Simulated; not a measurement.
# PbTa, r2SCAN: a self-consistent calculation at fixed positions

Program: an electronic-structure code (development build), plane waves with its own PAW datasets. The cell is a known structure type with other elements put in, then strained and with its atoms displaced. It was generated, and needn't be a real material.

## Input

Lengths are in Å, energies in eV and positions fractional. Keys for the starting density, mixing and convergence are left out.

```yaml
crystal:
  lattice:
    - [3.384319, -0.02886, -0.012918]
    - [-0.02886, 3.507151, 0.034206]
    - [-0.012918, 0.034206, 3.395001]
  atoms:
    - { symbol: Pb, position: [0.037589, 0.026949, 0.984564] }
    - { symbol: Ta, position: [0.501942, 0.505137, 0.455245] }
kpoints:
  mp_grid: { grid: [5, 5, 5], shift: [0.5, 0.5, 0.5] }
magnetization:
  spin_polarized: false
scf:
  occupations: { method: gaussian, width: 0.0105 }
  lower_state_search: "off"
hamiltonian:
  pseudopotentials: { kind: paw }
  xc: r2scan
basis:
  ecutwfc: 500
```

## Result

- Free energy: -21863.4766 eV per cell, -10931.7383 eV per atom (its zero depends on the PAW datasets)
- Energy extrapolated to zero smearing: -21863.4765 eV per cell
- Valence electrons: 27
- k-points at the start of the run: 63
- Spin: not polarised

Electrons near each atom are the smooth valence density's integral over a sphere (radii in Å: Pb 1.40, Ta 1.40). The spheres may overlap, only waves up to 11 Å⁻¹ are summed, and the values aren't ionic charges.

| Atom | Electrons |
|---|---|
| Pb 1 | 12.42 |
| Ta 2 | 11.11 |

Long-wave Fourier components of the smooth valence density, as its integral over the cell times exp(-iG·r), in electrons:

| h k l | d, Å | Re | Im |
|---|---|---|---|
| 0 1 0 | 3.506 | 0.87 | -1.23 |
| 0 0 1 | 3.394 | 1.26 | -1.27 |
| 1 0 0 | 3.384 | 0.76 | -1.91 |
| 0 1 1 | 2.463 | 10.7 | 0.81 |
| 1 -1 0 | 2.455 | 10.8 | -0.29 |
| 0 1 -1 | 2.415 | 10.1 | -2.99 |
| 1 1 0 | 2.415 | 10.1 | -2.46 |
| 1 0 -1 | 2.405 | 9.98 | -3.25 |
| 1 0 1 | 2.388 | 10.1 | 0.48 |
| 1 -1 -1 | 2.008 | 0.88 | 0.19 |
| 1 1 1 | 1.976 | 0.70 | -2.03 |
| 1 -1 1 | 1.972 | 0.95 | -0.86 |
| 1 1 -1 | 1.960 | 0.46 | -0.91 |
| 0 2 0 | 1.753 | 5.69 | -1.25 |

This state isn't known to be the ground state.
